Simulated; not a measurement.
# ErGeSe4Li2, PBE +U: a self-consistent calculation at fixed positions

Program: an electronic-structure code (development build), plane waves with its own PAW datasets. The cell is a known structure type with other elements put in, at an estimated volume. It was generated, and needn't be a real material.

## Input

Lengths are in Å, energies in eV and positions fractional. Keys for the starting density, mixing and convergence are left out.

```yaml
crystal:
  lattice:
    - [-3.37704766, 3.37704766, 3.97111521]
    - [3.37704766, -3.37704766, 3.97111521]
    - [3.37704766, 3.37704766, -3.97111521]
  atoms:
    - { symbol: Er, position: [0.0, 0.0, 0.0], spin: 3.0 }
    - { symbol: Ge, position: [0.5, 0.5, 0.0], spin: 0.0 }
    - { symbol: Se, position: [0.46722, 0.46722, 0.60724], spin: 0.0 }
    - { symbol: Se, position: [0.53278, 0.14002, 0.0], spin: 0.0 }
    - { symbol: Se, position: [0.85998, 0.85998, 0.39276], spin: 0.0 }
    - { symbol: Se, position: [0.14002, 0.53278, 0.0], spin: 0.0 }
    - { symbol: Li, position: [0.75, 0.25, 0.5], spin: 0.0 }
    - { symbol: Li, position: [0.25, 0.75, 0.5], spin: 0.0 }
kpoints:
  mp_grid: { grid: [4, 4, 4], shift: [0.0, 0.0, 0.0] }
magnetization:
  spin_polarized: true
scf:
  occupations: { method: fermi_dirac }
hamiltonian:
  pseudopotentials: { kind: paw }
  xc: pbe
  hubbard:
    projectors: all-electron-ortho-atomic
    sites: [{ species: Er, l: f, u_eff: 3.1 }]
basis:
  ecutwfc: 420
```

## Result

- Free energy: -38675.6670 eV per cell, -4834.4584 eV per atom (its zero depends on the PAW datasets)
- Energy extrapolated to zero smearing: -38675.6540 eV per cell
- Valence electrons: 106
- k-points at the start of the run: 36 (the crystal's symmetry wasn't imposed)
- Spin: collinear
- Total spin moment of the cell: about 2.1 μB

Electrons near each atom are the smooth valence density's integral over a sphere (radii in Å: Er 1.40, Ge 1.40, Se 1.40, Li 1.40). The spheres may overlap, only waves up to 11 Å⁻¹ are summed, and the values aren't ionic charges. The spin moments are the program's own, from other spheres that don't overlap.

| Atom | Electrons | Spin moment, μB |
|---|---|---|
| Er 1 | 19.91 | 2.07 |
| Ge 2 | 13.40 | 0.00 |
| Se 3 | 15.17 | 0.00 |
| Se 4 | 15.17 | 0.00 |
| Se 5 | 15.17 | 0.00 |
| Se 6 | 15.17 | 0.00 |
| Li 7 | 2.83 | 0.00 |
| Li 8 | 2.83 | 0.00 |

Eigenvalues of the Hubbard occupation matrices (spin up; spin down):

- Er 1 4f: 1.00 1.00 1.00 1.00 1.00 1.00 1.00; 0.00 0.00 0.94 0.99 0.99 1.00 1.00

Long-wave Fourier components of the smooth valence density, as its integral over the cell times exp(-iG·r), in electrons:

| h k l | d, Å | Re | Im |
|---|---|---|---|
| 0 1 0 | 5.145 | -2.90 | 0.00 |
| 0 1 -1 | 5.145 | -2.90 | 0.00 |
| 1 0 0 | 5.145 | -2.90 | 0.00 |
| 1 0 -1 | 5.145 | -2.90 | 0.00 |
| 1 -1 0 | 4.776 | 31.1 | 0.00 |
| 0 0 1 | 4.776 | 31.1 | 0.00 |
| 1 1 -1 | 3.971 | -0.16 | 0.00 |
| 1 -1 -1 | 3.377 | -6.93 | 0.00 |
| 1 -1 1 | 3.377 | -6.93 | 0.00 |
| 0 2 -1 | 3.054 | 26.0 | -34.9 |
| 1 1 0 | 3.054 | 26.0 | 34.9 |
| 1 1 -2 | 3.054 | 26.0 | 34.9 |
| 2 0 -1 | 3.054 | 26.0 | -34.9 |
| 0 1 1 | 2.823 | 10.4 | -21.2 |

This state isn't known to be the ground state. An open f shell has many self-consistent states, and a run often ends in a higher one.
